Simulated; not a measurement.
# HgPd2Cl4, r2SCAN: a self-consistent calculation at fixed positions

Program: an electronic-structure code (development build), plane waves with its own PAW datasets. The cell is a known structure type with other elements put in, at an estimated volume. It was generated, and needn't be a real material.

## Input

Lengths are in Å, energies in eV and positions fractional. Keys for the starting density, mixing and convergence are left out.

```yaml
crystal:
  lattice:
    - [0.0, 5.464294, 0.0]
    - [5.464294, 0.0, 0.0]
    - [2.732147, 2.732147, -5.463862]
  atoms:
    - { symbol: Hg, position: [0.0, 0.0, 0.0] }
    - { symbol: Pd, position: [0.5, 0.5, 0.0] }
    - { symbol: Cl, position: [0.37, 0.39, 0.74] }
    - { symbol: Cl, position: [0.61, 0.11, 0.26] }
    - { symbol: Cl, position: [0.89, 0.87, 0.74] }
    - { symbol: Cl, position: [0.13, 0.63, 0.26] }
    - { symbol: Pd, position: [0.75, 0.25, 0.5] }
kpoints:
  mp_grid: { grid: [4, 4, 4], shift: [0.0, 0.0, 0.0] }
magnetization:
  spin_polarized: false
scf:
  occupations: { method: fermi_dirac, width: 0.0101 }
  lower_state_search: "off"
hamiltonian:
  pseudopotentials: { kind: paw }
  xc: r2scan
basis:
  ecutwfc: 500
```

## Result

- Free energy: -32134.5384 eV per cell, -4590.6483 eV per atom (its zero depends on the PAW datasets)
- Energy extrapolated to zero smearing: -32134.5355 eV per cell
- Valence electrons: 84
- k-points at the start of the run: 14
- Spin: not polarised

Electrons near each atom are the smooth valence density's integral over a sphere (radii in Å: Hg 1.40, Pd 1.40, Cl 1.28). The spheres may overlap, only waves up to 11 Å⁻¹ are summed, and the values aren't ionic charges.

| Atom | Electrons |
|---|---|
| Hg 1 | 18.72 |
| Pd 2 | 17.26 |
| Cl 3 | 6.33 |
| Cl 4 | 6.33 |
| Cl 5 | 6.33 |
| Cl 6 | 6.33 |
| Pd 7 | 17.26 |

Long-wave Fourier components of the smooth valence density, as its integral over the cell times exp(-iG·r), in electrons:

| h k l | d, Å | Re | Im |
|---|---|---|---|
| 0 0 1 | 5.464 | 15.5 | 0.00 |
| 0 1 0 | 4.887 | 1.29 | -14.0 |
| 0 1 1 | 4.887 | 1.29 | 14.0 |
| 1 0 0 | 4.887 | 1.29 | 14.0 |
| 1 0 1 | 4.887 | 1.29 | -14.0 |
| 1 1 1 | 3.864 | 14.6 | 0.00 |
| 1 -1 0 | 3.864 | 14.6 | 0.00 |
| 1 1 0 | 3.155 | 37.2 | 14.8 |
| 1 1 2 | 3.155 | 37.2 | -14.8 |
| 1 -1 1 | 3.155 | 37.2 | 14.8 |
| 1 -1 -1 | 3.155 | 37.2 | -14.8 |
| 0 1 2 | 3.031 | 0.79 | -12.3 |
| 0 1 -1 | 3.031 | 0.79 | 12.3 |
| 1 0 2 | 3.031 | 0.79 | 12.3 |

This state isn't known to be the ground state.
